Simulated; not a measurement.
# Hg2N2O2H2, a composed functional: a self-consistent calculation at fixed positions

Program: an electronic-structure code (development build), plane waves with its own PAW datasets. The cell is a known structure type with other elements put in, at an estimated volume. It was generated, and needn't be a real material.

## Input

Lengths are in Å, energies in eV and positions fractional. Keys for the starting density, mixing and convergence are left out.

```yaml
crystal:
  lattice:
    - [0.0, 3.527712, 0.0]
    - [4.783899, -1.763856, 0.0]
    - [-1.86849, 1.763856, -5.663044]
  atoms:
    - { symbol: Hg, position: [0.1719, 0.103, 0.7592] }
    - { symbol: Hg, position: [0.8281, 0.897, 0.2408] }
    - { symbol: "N", position: [0.4332, 0.6754, 0.809] }
    - { symbol: "N", position: [0.5668, 0.3246, 0.191] }
    - { symbol: O, position: [0.198, 0.805, 0.409] }
    - { symbol: O, position: [0.802, 0.195, 0.591] }
    - { symbol: H, position: [0.108, 0.626, 0.41] }
    - { symbol: H, position: [0.892, 0.374, 0.59] }
kpoints:
  mp_grid: { grid: [6, 4, 3], shift: [0.0, 0.5, 0.5] }
magnetization:
  spin_polarized: false
scf:
  occupations: { method: methfessel_paxton, width: 0.0256 }
  lower_state_search: "off"
hamiltonian:
  pseudopotentials: { kind: paw }
  xc:
    exchange: { pbe: { weight: 1.0, kappa: 1.232, mu: 0.2375 } }
    correlation: pbesol
basis:
  ecutwfc: 420
```

## Result

- Free energy: -29675.3182 eV per cell, -3709.4148 eV per atom (its zero depends on the PAW datasets)
- Energy extrapolated to zero smearing: -29675.3182 eV per cell
- Valence electrons: 64
- k-points at the start of the run: 36
- Spin: not polarised

Electrons near each atom are the smooth valence density's integral over a sphere (radii in Å: Hg 1.40, N 1.02, O 0.95, H 0.66). The spheres may overlap, only waves up to 11 Å⁻¹ are summed, and the values aren't ionic charges.

| Atom | Electrons |
|---|---|
| Hg 1 | 18.60 |
| Hg 2 | 18.60 |
| N 3 | 4.22 |
| N 4 | 4.22 |
| O 5 | 6.01 |
| O 6 | 6.01 |
| H 7 | 1.40 |
| H 8 | 1.40 |

Long-wave Fourier components of the smooth valence density, as its integral over the cell times exp(-iG·r), in electrons:

| h k l | d, Å | Re | Im |
|---|---|---|---|
| 0 0 1 | 5.663 | -5.35 | 0.00 |
| 0 1 0 | 4.543 | 24.2 | 0.00 |
| 0 1 -1 | 4.253 | -19.7 | 0.00 |
| 1 0 0 | 3.259 | 10.0 | 0.00 |
| 1 -1 1 | 3.259 | 10.0 | 0.00 |
| 0 1 1 | 3.101 | 13.0 | 0.00 |
| 1 0 1 | 3.066 | 15.2 | 0.00 |
| 1 -1 0 | 3.066 | 15.2 | 0.00 |
| 0 1 -2 | 2.834 | -5.78 | 0.00 |
| 0 0 2 | 2.832 | -24.1 | 0.00 |
| 1 0 -1 | 2.632 | -21.2 | 0.00 |
| 1 -1 2 | 2.632 | -21.2 | 0.00 |
| 0 2 -1 | 2.382 | -20.8 | 0.00 |
| 1 1 0 | 2.364 | 8.24 | 0.00 |

This state isn't known to be the ground state.
